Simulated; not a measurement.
# Co3TbGa2, PBE: a self-consistent calculation at fixed positions

Program: an electronic-structure code (development build), plane waves with its own PAW datasets. The cell is strained, with displaced atoms. It was generated, and needn't be a real material.

## Input

Lengths are in Å, energies in eV and positions fractional. Keys for the starting density, mixing and convergence are left out.

```yaml
crystal:
  lattice:
    - [4.562367, 7.698439, -0.036156]
    - [-4.436474, 7.625754, -0.112049]
    - [0.034988, -0.039448, 4.154283]
  atoms:
    - { symbol: Co, position: [0.472475, 0.475975, 0.46948] }
    - { symbol: Co, position: [0.47968, 0.016748, 0.389384] }
    - { symbol: Co, position: [0.981297, 0.486762, 0.473871] }
    - { symbol: Tb, position: [0.966792, 0.049472, 0.08482] }
    - { symbol: Ga, position: [0.349212, 0.357227, 0.973431] }
    - { symbol: Ga, position: [0.65106, 0.710824, 0.988375] }
kpoints:
  mp_grid: { grid: [3, 3, 4], shift: [0.5, 0.0, 0.0] }
magnetization:
  spin_polarized: false
scf:
  occupations: { method: fermi_dirac }
  lower_state_search: "off"
hamiltonian:
  pseudopotentials: { kind: paw }
  xc: pbe
basis:
  ecutwfc: 420
```

## Result

- Free energy: -32868.8710 eV per cell, -5478.1452 eV per atom (its zero depends on the PAW datasets)
- Energy extrapolated to zero smearing: -32867.9516 eV per cell
- Valence electrons: 96
- k-points at the start of the run: 19
- Spin: not polarised

Electrons near each atom are the smooth valence density's integral over a sphere (radii in Å: Co 1.39, Tb 1.40, Ga 1.40). The spheres may overlap, only waves up to 11 Å⁻¹ are summed, and the values aren't ionic charges.

| Atom | Electrons |
|---|---|
| Co 1 | 15.88 |
| Co 2 | 15.81 |
| Co 3 | 15.75 |
| Tb 4 | 16.71 |
| Ga 5 | 11.55 |
| Ga 6 | 11.47 |

Long-wave Fourier components of the smooth valence density, as its integral over the cell times exp(-iG·r), in electrons:

| h k l | d, Å | Re | Im |
|---|---|---|---|
| 1 0 0 | 7.815 | -13.3 | 0.62 |
| 0 1 0 | 7.703 | -10.3 | -8.47 |
| 1 1 0 | 7.660 | -10.8 | 2.24 |
| 1 -1 0 | 4.498 | 19.1 | 8.21 |
| 2 1 0 | 4.473 | 23.0 | -12.5 |
| 1 2 0 | 4.410 | 19.1 | -16.2 |
| 0 0 1 | 4.153 | -6.46 | -18.9 |
| 2 0 0 | 3.907 | 46.4 | 17.2 |
| 0 2 0 | 3.851 | 40.6 | 0.75 |
| 2 2 0 | 3.830 | 40.8 | 16.5 |
| 0 1 -1 | 3.693 | 21.6 | 14.3 |
| 1 1 -1 | 3.681 | 14.8 | -1.64 |
| 1 0 1 | 3.675 | 10.7 | 5.67 |
| 1 0 -1 | 3.660 | 9.01 | 3.31 |

This state isn't known to be the ground state.
